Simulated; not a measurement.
# Hf3O8, a composed functional: a self-consistent calculation at fixed positions

Program: an electronic-structure code (development build), plane waves with its own PAW datasets. The cell is a crystal's, with a point defect. It was generated, and needn't be a real material.

## Input

Lengths are in Å, energies in eV and positions fractional. Keys for the starting density, mixing and convergence are left out.

```yaml
crystal:
  lattice:
    - [-2.585466, 2.536512, 5.108831]
    - [2.562425, -2.611449, 5.134778]
    - [2.589461, 2.589496, -0.024494]
  atoms:
    - { symbol: Hf, position: [0.967755, 0.524163, 0.570273] }
    - { symbol: Hf, position: [0.502667, 0.98249, 0.481622] }
    - { symbol: Hf, position: [0.502208, 0.49018, 0.048834] }
    - { symbol: O, position: [0.128662, 0.158029, 0.501481] }
    - { symbol: O, position: [0.141137, 0.600333, 0.008951] }
    - { symbol: O, position: [0.594986, 0.089376, 0.02479] }
    - { symbol: O, position: [0.60347, 0.639363, 0.49125] }
    - { symbol: O, position: [0.360479, 0.390017, 0.499667] }
    - { symbol: O, position: [0.370702, 0.857691, 0.981295] }
    - { symbol: O, position: [0.860924, 0.387314, 0.02669] }
    - { symbol: O, position: [0.899323, 0.88115, 0.509732] }
kpoints:
  mp_grid: { grid: [3, 3, 5], shift: [0.0, 0.0, 0.0] }
magnetization:
  spin_polarized: false
scf:
  occupations: { method: fermi_dirac }
  lower_state_search: "off"
hamiltonian:
  pseudopotentials: { kind: paw }
  xc: { exchange: r2scan, correlation: pbesol }
basis:
  ecutwfc: 500
```

## Result

- Free energy: -51799.0790 eV per cell, -4709.0072 eV per atom (its zero depends on the PAW datasets)
- Energy extrapolated to zero smearing: -51798.8965 eV per cell
- Valence electrons: 126
- k-points at the start of the run: 23
- Spin: not polarised

Electrons near each atom are the smooth valence density's integral over a sphere (radii in Å: Hf 1.40, O 0.95). The spheres may overlap, only waves up to 11 Å⁻¹ are summed, and the values aren't ionic charges.

| Atom | Electrons |
|---|---|
| Hf 1 | 24.06 |
| Hf 2 | 24.14 |
| Hf 3 | 24.10 |
| O 4 | 5.43 |
| O 5 | 5.65 |
| O 6 | 5.71 |
| O 7 | 5.89 |
| O 8 | 5.73 |
| O 9 | 5.61 |
| O 10 | 5.71 |
| O 11 | 5.44 |

Long-wave Fourier components of the smooth valence density, as its integral over the cell times exp(-iG·r), in electrons:

| h k l | d, Å | Re | Im |
|---|---|---|---|
| 0 1 0 | 5.954 | -23.8 | 5.44 |
| 1 0 0 | 5.914 | -24.1 | 2.63 |
| 1 1 0 | 5.121 | -23.3 | -2.51 |
| 0 0 1 | 3.662 | -18.2 | -1.08 |
| 1 -1 0 | 3.640 | -18.1 | -2.27 |
| 0 1 -1 | 3.130 | -15.9 | -1.27 |
| 1 0 -1 | 3.124 | -16.0 | -17.7 |
| 0 1 1 | 3.108 | -20.5 | -7.78 |
| 1 0 1 | 3.103 | -16.3 | 12.1 |
| 1 2 0 | 3.100 | -18.4 | -3.54 |
| 2 1 0 | 3.083 | -14.2 | -2.72 |
| 1 1 -1 | 2.998 | 47.2 | 13.1 |
| 0 2 0 | 2.977 | 52.1 | 1.51 |
| 1 1 1 | 2.960 | 48.1 | -7.40 |

This state isn't known to be the ground state.
